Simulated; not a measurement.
# Sb2CoTeO6, PBEsol +U: a self-consistent calculation at fixed positions

Program: an electronic-structure code (development build), plane waves with its own PAW datasets. The cell is a known structure type with other elements put in, then strained and with its atoms displaced. It was generated, and needn't be a real material.

## Input

Lengths are in Å, energies in eV and positions fractional. Keys for the starting density, mixing and convergence are left out.

```yaml
crystal:
  lattice:
    - [-2.796576, 2.813087, 3.903316]
    - [2.78287, -2.63154, 3.765211]
    - [2.889414, 2.724379, -3.774905]
  symmetry: { detect: false, time_reversal: true }
  atoms:
    - { symbol: Sb, position: [0.261835, 0.768771, 0.48852] }
    - { symbol: Sb, position: [0.734287, 0.227999, 0.466712] }
    - { symbol: Co, position: [0.984478, 0.990923, 0.990897], spin: 3.0 }
    - { symbol: Te, position: [0.540493, 0.500603, 0.016404] }
    - { symbol: O, position: [0.236206, 0.226702, 0.479306] }
    - { symbol: O, position: [0.278967, 0.729099, 0.004144] }
    - { symbol: O, position: [0.761068, 0.730753, 0.507253] }
    - { symbol: O, position: [0.753392, 0.258578, 0.008401] }
    - { symbol: O, position: [0.245338, 0.275382, 0.980892] }
    - { symbol: O, position: [0.715779, 0.73698, 0.969206] }
kpoints:
  mp_grid: { grid: [4, 4, 5], shift: [0.5, 0.5, 0.5] }
magnetization:
  spin_polarized: true
scf:
  occupations: { method: fermi_dirac }
  lower_state_search: standard
hamiltonian:
  pseudopotentials: { kind: paw }
  xc: pbesol
  hubbard:
    projectors: all-electron-ortho-atomic
    sites: [{ species: Co, l: d, u_eff: 2.92 }]
total_charge: 1
basis:
  ecutwfc: 420
```

## Result

- Free energy: -28177.1373 eV per cell, -2817.7137 eV per atom (its zero depends on the PAW datasets)
- Energy extrapolated to zero smearing: -28177.1004 eV per cell
- Valence electrons: 98
- k-points at the start of the run: 40
- Spin: collinear
- Total spin moment of the cell: about 2.9 μB

Electrons near each atom are the smooth valence density's integral over a sphere (radii in Å: Sb 1.40, Co 1.39, Te 1.40, O 0.95). The spheres may overlap, only waves up to 11 Å⁻¹ are summed, and the values aren't ionic charges. The spin moments are the program's own, from other spheres that don't overlap.

| Atom | Electrons | Spin moment, μB |
|---|---|---|
| Sb 1 | 12.55 | 0.00 |
| Sb 2 | 12.54 | 0.00 |
| Co 3 | 16.91 | 2.46 |
| Te 4 | 15.76 | 0.02 |
| O 5 | 5.57 | 0.05 |
| O 6 | 5.65 | 0.04 |
| O 7 | 5.65 | 0.03 |
| O 8 | 5.80 | 0.03 |
| O 9 | 5.66 | 0.04 |
| O 10 | 5.81 | 0.04 |

Eigenvalues of the Hubbard occupation matrices (spin up; spin down):

- Co 3 3d: 0.97 0.98 0.99 0.99 1.00; 0.08 0.12 0.15 0.98 0.98

Long-wave Fourier components of the smooth valence density, as its integral over the cell times exp(-iG·r), in electrons:

| h k l | d, Å | Re | Im |
|---|---|---|---|
| 1 0 0 | 4.588 | -0.13 | 4.30 |
| 1 0 -1 | 4.568 | 1.57 | 2.37 |
| 0 1 0 | 4.548 | 3.26 | 0.92 |
| 0 1 -1 | 4.388 | 0.43 | -0.80 |
| 0 0 1 | 4.027 | 14.3 | -2.57 |
| 1 -1 0 | 3.895 | 13.7 | -0.45 |
| 1 1 -1 | 3.831 | 14.3 | 3.54 |
| 1 -1 -1 | 2.835 | 28.9 | -1.45 |
| 1 1 0 | 2.819 | 28.2 | -2.44 |
| 2 0 -1 | 2.782 | 27.7 | -3.18 |
| 1 -1 1 | 2.765 | 27.5 | 5.32 |
| 1 1 -2 | 2.734 | 27.8 | -2.53 |
| 0 2 -1 | 2.683 | 27.5 | 2.37 |
| 0 1 1 | 2.439 | -2.08 | 1.39 |

This state isn't known to be the ground state.
